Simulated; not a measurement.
# Nb2B2P8, r2SCAN: a self-consistent calculation at fixed positions

Program: an electronic-structure code (development build), plane waves with its own PAW datasets. The cell is a crystal's, with a point defect. It was generated, and needn't be a real material.

## Input

Lengths are in Å, energies in eV and positions fractional. Keys for the starting density, mixing and convergence are left out.

```yaml
crystal:
  lattice:
    - [-3.659761, 3.643681, 3.295191]
    - [3.650857, -3.685893, 3.332988]
    - [3.665681, 3.691812, -3.343092]
  atoms:
    - { symbol: Nb, position: [0.870196, 0.117387, 0.749594] }
    - { symbol: Nb, position: [0.121515, 0.875897, 0.251412] }
    - { symbol: B, position: [0.62299, 0.37617, 0.258034] }
    - { symbol: P, position: [0.37872, 0.623989, 0.749314] }
    - { symbol: P, position: [0.274011, 0.204758, 0.07557] }
    - { symbol: P, position: [0.198584, 0.622309, 0.925523] }
    - { symbol: P, position: [0.629203, 0.200417, 0.429223] }
    - { symbol: P, position: [0.197459, 0.274986, 0.56705] }
    - { symbol: B, position: [0.725677, 0.806037, 0.928128] }
    - { symbol: P, position: [0.807119, 0.731898, 0.428324] }
    - { symbol: P, position: [0.367632, 0.789911, 0.563499] }
    - { symbol: P, position: [0.792089, 0.368139, 0.071127] }
kpoints:
  mp_grid: { grid: [4, 4, 4], shift: [0.0, 0.0, 0.5] }
magnetization:
  spin_polarized: false
scf:
  occupations: { method: gaussian, width: 0.0124 }
  lower_state_search: "off"
hamiltonian:
  pseudopotentials: { kind: paw }
  xc: r2scan
basis:
  ecutwfc: 500
```

## Result

- Free energy: -15501.1597 eV per cell, -1291.7633 eV per atom (its zero depends on the PAW datasets)
- Energy extrapolated to zero smearing: -15501.1594 eV per cell
- Valence electrons: 72
- k-points at the start of the run: 32
- Spin: not polarised

Electrons near each atom are the smooth valence density's integral over a sphere (radii in Å: Nb 1.40, B 1.15, P 1.39). The spheres may overlap, only waves up to 11 Å⁻¹ are summed, and the values aren't ionic charges.

| Atom | Electrons |
|---|---|
| Nb 1 | 11.85 |
| Nb 2 | 11.83 |
| B 3 | 4.30 |
| P 4 | 7.42 |
| P 5 | 4.98 |
| P 6 | 5.36 |
| P 7 | 4.99 |
| P 8 | 5.47 |
| B 9 | 2.89 |
| P 10 | 5.03 |
| P 11 | 5.39 |
| P 12 | 4.92 |

Long-wave Fourier components of the smooth valence density, as its integral over the cell times exp(-iG·r), in electrons:

| h k l | d, Å | Re | Im |
|---|---|---|---|
| 0 0 1 | 5.184 | -1.58 | 0.47 |
| 1 -1 0 | 5.176 | -0.47 | 1.05 |
| 0 1 -1 | 4.949 | -8.98 | -0.29 |
| 1 0 -1 | 4.919 | 8.24 | 0.22 |
| 0 1 0 | 4.905 | 8.34 | -0.07 |
| 1 0 0 | 4.886 | 8.71 | -1.66 |
| 1 -1 1 | 3.667 | -25.2 | -0.65 |
| 1 -1 -1 | 3.658 | 24.1 | 0.22 |
| 1 1 -1 | 3.314 | 0.74 | -0.86 |
| 0 1 -2 | 2.955 | -3.57 | -0.62 |
| 1 -2 1 | 2.949 | -3.58 | 0.66 |
| 1 0 -2 | 2.946 | -3.36 | -0.40 |
| 1 -2 0 | 2.938 | -2.69 | 0.11 |
| 2 -1 -1 | 2.930 | 3.05 | -0.15 |

This state isn't known to be the ground state.
